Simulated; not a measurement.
# Ca2Cr2O8, PBE: a self-consistent calculation at fixed positions

Program: an electronic-structure code (development build), plane waves with its own PAW datasets. The cell is a known structure type with other elements put in, then strained and with its atoms displaced. It was generated, and needn't be a real material.

## Input

Lengths are in Å, energies in eV and positions fractional. Keys for the starting density, mixing and convergence are left out.

```yaml
crystal:
  lattice:
    - [-0.083511, 0.001718, 5.021126]
    - [4.950314, -0.000634, 0.000382]
    - [2.432724, 5.293116, 2.512553]
  atoms:
    - { symbol: Ca, position: [0.378487, 0.618296, 0.24609] }
    - { symbol: Ca, position: [0.624364, 0.377159, 0.780039] }
    - { symbol: Cr, position: [0.867881, 0.162699, 0.236906] }
    - { symbol: Cr, position: [0.092485, 0.825053, 0.765443] }
    - { symbol: O, position: [0.221997, 0.931239, 0.950464] }
    - { symbol: O, position: [0.786534, 0.596388, 0.945712] }
    - { symbol: O, position: [0.717361, 0.066908, 0.084571] }
    - { symbol: O, position: [0.177747, 0.384399, 0.081218] }
    - { symbol: O, position: [0.626135, 0.268542, 0.420623] }
    - { symbol: O, position: [0.950848, 0.783827, 0.428958] }
    - { symbol: O, position: [0.358913, 0.731574, 0.567784] }
    - { symbol: O, position: [0.00399, 0.264231, 0.544894] }
kpoints:
  mp_grid: { grid: [4, 4, 4], shift: [0.0, 0.0, 0.5] }
magnetization:
  spin_polarized: false
scf:
  occupations: { method: fermi_dirac }
  lower_state_search: "off"
hamiltonian:
  pseudopotentials: { kind: paw }
  xc: pbe
basis:
  ecutwfc: 420
```

## Result

- Free energy: -14931.0745 eV per cell, -1244.2562 eV per atom (its zero depends on the PAW datasets)
- Energy extrapolated to zero smearing: -14931.0550 eV per cell
- Valence electrons: 96
- k-points at the start of the run: 32
- Spin: not polarised

Electrons near each atom are the smooth valence density's integral over a sphere (radii in Å: Ca 1.40, Cr 1.40, O 0.95). The spheres may overlap, only waves up to 11 Å⁻¹ are summed, and the values aren't ionic charges.

| Atom | Electrons |
|---|---|
| Ca 1 | 8.86 |
| Ca 2 | 8.91 |
| Cr 3 | 16.73 |
| Cr 4 | 15.61 |
| O 5 | 5.61 |
| O 6 | 5.88 |
| O 7 | 5.80 |
| O 8 | 5.84 |
| O 9 | 5.79 |
| O 10 | 5.56 |
| O 11 | 5.69 |
| O 12 | 5.55 |

Long-wave Fourier components of the smooth valence density, as its integral over the cell times exp(-iG·r), in electrons:

| h k l | d, Å | Re | Im |
|---|---|---|---|
| 0 0 1 | 5.293 | 3.54 | -3.32 |
| 1 0 1 | 4.538 | 8.64 | 1.98 |
| 1 0 0 | 4.535 | 13.2 | 3.73 |
| 0 1 0 | 4.484 | 1.00 | -0.32 |
| 0 1 1 | 4.483 | -13.2 | -2.00 |
| 1 -1 0 | 3.554 | -8.70 | -0.58 |
| 1 1 1 | 3.496 | -1.87 | -0.80 |
| 1 -1 1 | 2.952 | 31.9 | -1.66 |
| 1 -1 -1 | 2.950 | -26.9 | -4.06 |
| 1 1 2 | 2.917 | -27.4 | -2.02 |
| 1 1 0 | 2.917 | 30.0 | 2.57 |
| 1 0 2 | 2.888 | -6.39 | -1.62 |
| 1 0 -1 | 2.886 | -7.29 | -1.25 |
| 0 1 -1 | 2.873 | 13.8 | 1.06 |

This state isn't known to be the ground state.
